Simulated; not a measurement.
# Tb3In3Rh3, PBE +U: a self-consistent calculation at fixed positions

Program: an electronic-structure code (development build), plane waves with its own PAW datasets. The cell matches entry 1534765 of the Crystallography Open Database, at 0.987 times its volume per atom.

## Input

Lengths are in Å, energies in eV and positions fractional. Keys for the starting density, mixing and convergence are left out.

```yaml
crystal:
  lattice:
    - [7.44690118, 0.0, 0.0]
    - [-3.72345059, 6.44920558, 0.0]
    - [0.0, 0.0, 3.88672489]
  atoms:
    - { symbol: Tb, position: [0.59278, 0.0, 0.5] }
    - { symbol: Tb, position: [0.40722, 0.40722, 0.5] }
    - { symbol: Tb, position: [0.0, 0.59278, 0.5] }
    - { symbol: In, position: [0.2555, 0.0, 0.0] }
    - { symbol: In, position: [0.7445, 0.7445, 0.0] }
    - { symbol: In, position: [0.0, 0.2555, 0.0] }
    - { symbol: Rh, position: [0.0, 0.0, 0.5] }
    - { symbol: Rh, position: [0.3333, 0.6667, 0.0] }
    - { symbol: Rh, position: [0.6667, 0.3333, 0.0] }
kpoints:
  mp_grid: { grid: [3, 3, 5], shift: [0.0, 0.0, 0.0] }
magnetization:
  spin_polarized: true
scf:
  occupations: { method: fermi_dirac, width: 0.0148 }
hamiltonian:
  pseudopotentials: { kind: paw }
  xc: pbe
  hubbard:
    projectors: all-electron-ortho-atomic
    sites: [{ species: Tb, l: f, u: 7.79, j: 0.91 }]
basis:
  ecutwfc: 420
```

## Result

- Free energy: -65838.4954 eV per cell, -7315.3884 eV per atom (its zero depends on the PAW datasets)
- Energy extrapolated to zero smearing: -65838.4921 eV per cell
- Valence electrons: 147
- k-points at the start of the run: 12
- Spin: collinear
- Total spin moment of the cell: about 19.4 μB

Electrons near each atom are the smooth valence density's integral over a sphere (radii in Å: Tb 1.40, In 1.40, Rh 1.40). The spheres may overlap, only waves up to 11 Å⁻¹ are summed, and the values aren't ionic charges. The spin moments are the program's own, from other spheres that don't overlap.

| Atom | Electrons | Spin moment, μB |
|---|---|---|
| Tb 1 | 16.76 | 6.13 |
| Tb 2 | 16.76 | 6.13 |
| Tb 3 | 16.76 | 6.13 |
| In 4 | 11.68 | 0.03 |
| In 5 | 11.67 | 0.03 |
| In 6 | 11.68 | 0.03 |
| Rh 7 | 16.41 | 0.08 |
| Rh 8 | 16.32 | -0.02 |
| Rh 9 | 16.32 | -0.02 |

Long-wave Fourier components of the smooth valence density, as its integral over the cell times exp(-iG·r), in electrons:

| h k l | d, Å | Re | Im |
|---|---|---|---|
| 1 -1 0 | 6.449 | -0.58 | 0.00 |
| 0 1 0 | 6.449 | -0.57 | 0.00 |
| 1 0 0 | 6.449 | -0.57 | 0.00 |
| 0 0 1 | 3.887 | -0.48 | 0.00 |
| 1 -2 0 | 3.724 | 11.1 | 8.39 |
| 2 -1 0 | 3.724 | 11.1 | -8.39 |
| 1 1 0 | 3.724 | 11.1 | 8.39 |
| 1 -1 1 | 3.329 | -7.45 | 0.00 |
| 1 -1 -1 | 3.329 | -7.45 | 0.00 |
| 0 1 1 | 3.329 | -7.44 | 0.00 |
| 0 1 -1 | 3.329 | -7.44 | 0.00 |
| 1 0 1 | 3.329 | -7.44 | 0.00 |
| 1 0 -1 | 3.329 | -7.44 | 0.00 |
| 2 -2 0 | 3.225 | 13.7 | 0.00 |

This state isn't known to be the ground state. An open f shell has many self-consistent states, and a run often ends in a higher one.
